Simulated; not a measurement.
# Ge2Ca2, PBEsol: a self-consistent calculation at fixed positions

Program: an electronic-structure code (development build), plane waves with its own PAW datasets. The cell is a known structure type with other elements put in, at an estimated volume. It was generated, and needn't be a real material.

## Input

Lengths are in Å, energies in eV and positions fractional. Keys for the starting density, mixing and convergence are left out.

```yaml
crystal:
  lattice:
    - [-4.027861, 0.0, 0.0]
    - [0.0, -4.728358, 0.0]
    - [0.0, 2.364179, 5.560199]
  atoms:
    - { symbol: Ge, position: [0.75, 0.07, 0.14] }
    - { symbol: Ge, position: [0.25, 0.93, 0.86] }
    - { symbol: Ca, position: [0.75, 0.36, 0.72] }
    - { symbol: Ca, position: [0.25, 0.64, 0.28] }
kpoints:
  mp_grid: { grid: [5, 4, 3], shift: [0.5, 0.0, 0.5] }
magnetization:
  spin_polarized: false
scf:
  occupations: { method: fermi_dirac }
  lower_state_search: "off"
hamiltonian:
  pseudopotentials: { kind: paw }
  xc: pbesol
basis:
  ecutwfc: 420
```

## Result

- Free energy: -12097.1547 eV per cell, -3024.2887 eV per atom (its zero depends on the PAW datasets)
- Energy extrapolated to zero smearing: -12097.1240 eV per cell
- Valence electrons: 48
- k-points at the start of the run: 21
- Spin: not polarised

Electrons near each atom are the smooth valence density's integral over a sphere (radii in Å: Ge 1.40, Ca 1.40). The spheres may overlap, only waves up to 11 Å⁻¹ are summed, and the values aren't ionic charges.

| Atom | Electrons |
|---|---|
| Ge 1 | 12.96 |
| Ge 2 | 12.96 |
| Ca 3 | 8.42 |
| Ca 4 | 8.42 |

Long-wave Fourier components of the smooth valence density, as its integral over the cell times exp(-iG·r), in electrons:

| h k l | d, Å | Re | Im |
|---|---|---|---|
| 0 0 1 | 5.560 | 12.8 | 0.00 |
| 0 1 0 | 4.351 | 11.6 | 0.00 |
| 0 1 -1 | 4.351 | 11.6 | 0.00 |
| 1 0 1 | 3.262 | 4.10 | 0.00 |
| 1 0 -1 | 3.262 | -4.10 | 0.00 |
| 1 1 0 | 2.956 | 16.7 | 0.00 |
| 1 1 -1 | 2.956 | -16.7 | 0.00 |
| 1 -1 0 | 2.956 | -16.7 | 0.00 |
| 1 -1 1 | 2.956 | 16.7 | 0.00 |
| 0 1 1 | 2.917 | 14.2 | 0.00 |
| 0 1 -2 | 2.917 | 14.2 | 0.00 |
| 0 0 2 | 2.780 | -13.4 | 0.00 |
| 0 2 -1 | 2.364 | 25.2 | 0.00 |
| 1 1 1 | 2.363 | 20.2 | 0.00 |

This state isn't known to be the ground state.
